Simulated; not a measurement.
# Mg2K4H8, PBE: a self-consistent calculation at fixed positions

Program: an electronic-structure code (development build), plane waves with its own PAW datasets. The cell is strained, with displaced atoms. It was generated, and needn't be a real material.

## Input

Lengths are in Å, energies in eV and positions fractional. Keys for the starting density, mixing and convergence are left out.

```yaml
crystal:
  lattice:
    - [-2.10987, 2.025905, 6.641236]
    - [3.942512, -0.041376, -0.070035]
    - [-0.082753, 7.873627, 0.043722]
  atoms:
    - { symbol: Mg, position: [0.002732, 0.020758, 0.977006] }
    - { symbol: Mg, position: [0.974597, 0.998476, 0.516596] }
    - { symbol: K, position: [0.706723, 0.311653, 0.321641] }
    - { symbol: K, position: [0.684491, 0.355937, 0.842122] }
    - { symbol: K, position: [0.293945, 0.604974, 0.176947] }
    - { symbol: K, position: [0.307479, 0.621138, 0.65711] }
    - { symbol: H, position: [0.299626, 0.176464, 0.924338] }
    - { symbol: H, position: [0.276899, 0.160252, 0.445204] }
    - { symbol: H, position: [0.699205, 0.854673, 0.583352] }
    - { symbol: H, position: [0.695872, 0.881801, 0.047322] }
    - { symbol: H, position: [0.959354, 0.001835, 0.274522] }
    - { symbol: H, position: [0.985019, 0.972324, 0.755408] }
    - { symbol: H, position: [0.988761, 0.486539, 0.99737] }
    - { symbol: H, position: [0.001852, 0.558617, 0.493326] }
kpoints:
  mp_grid: { grid: [3, 5, 3], shift: [0.0, 0.0, 0.0] }
magnetization:
  spin_polarized: false
scf:
  occupations: { method: fermi_dirac }
  lower_state_search: "off"
hamiltonian:
  pseudopotentials: { kind: paw }
  xc: pbe
basis:
  ecutwfc: 420
```

## Result

- Free energy: -10128.4662 eV per cell, -723.4619 eV per atom (its zero depends on the PAW datasets)
- Energy extrapolated to zero smearing: -10128.4662 eV per cell
- Valence electrons: 64
- k-points at the start of the run: 23
- Spin: not polarised

Electrons near each atom are the smooth valence density's integral over a sphere (radii in Å: Mg 1.40, K 1.40, H 0.66). The spheres may overlap, only waves up to 11 Å⁻¹ are summed, and the values aren't ionic charges.

| Atom | Electrons |
|---|---|
| Mg 1 | 9.10 |
| Mg 2 | 9.19 |
| K 3 | 7.88 |
| K 4 | 7.89 |
| K 5 | 7.87 |
| K 6 | 7.88 |
| H 7 | 0.65 |
| H 8 | 0.65 |
| H 9 | 0.67 |
| H 10 | 0.65 |
| H 11 | 0.66 |
| H 12 | 0.70 |
| H 13 | 0.67 |
| H 14 | 0.68 |

Long-wave Fourier components of the smooth valence density, as its integral over the cell times exp(-iG·r), in electrons:

| h k l | d, Å | Re | Im |
|---|---|---|---|
| 0 0 1 | 7.521 | -0.11 | 1.61 |
| 1 0 0 | 6.592 | 11.0 | 1.54 |
| 1 0 1 | 5.895 | -0.39 | 0.91 |
| 1 0 -1 | 4.360 | -0.48 | -0.98 |
| 1 -1 0 | 3.812 | 5.47 | 4.43 |
| 1 0 2 | 3.783 | 1.53 | 1.64 |
| 0 0 2 | 3.761 | 5.42 | 1.02 |
| 0 1 0 | 3.739 | 2.61 | -3.24 |
| 1 -1 1 | 3.538 | 1.89 | 2.43 |
| 0 1 1 | 3.452 | -2.15 | -0.68 |
| 2 0 1 | 3.412 | 0.94 | -0.56 |
| 2 0 0 | 3.296 | -2.59 | 2.09 |
| 1 -1 -1 | 3.277 | -0.94 | -5.34 |
| 0 1 -1 | 3.253 | 0.31 | -3.69 |

This state isn't known to be the ground state.
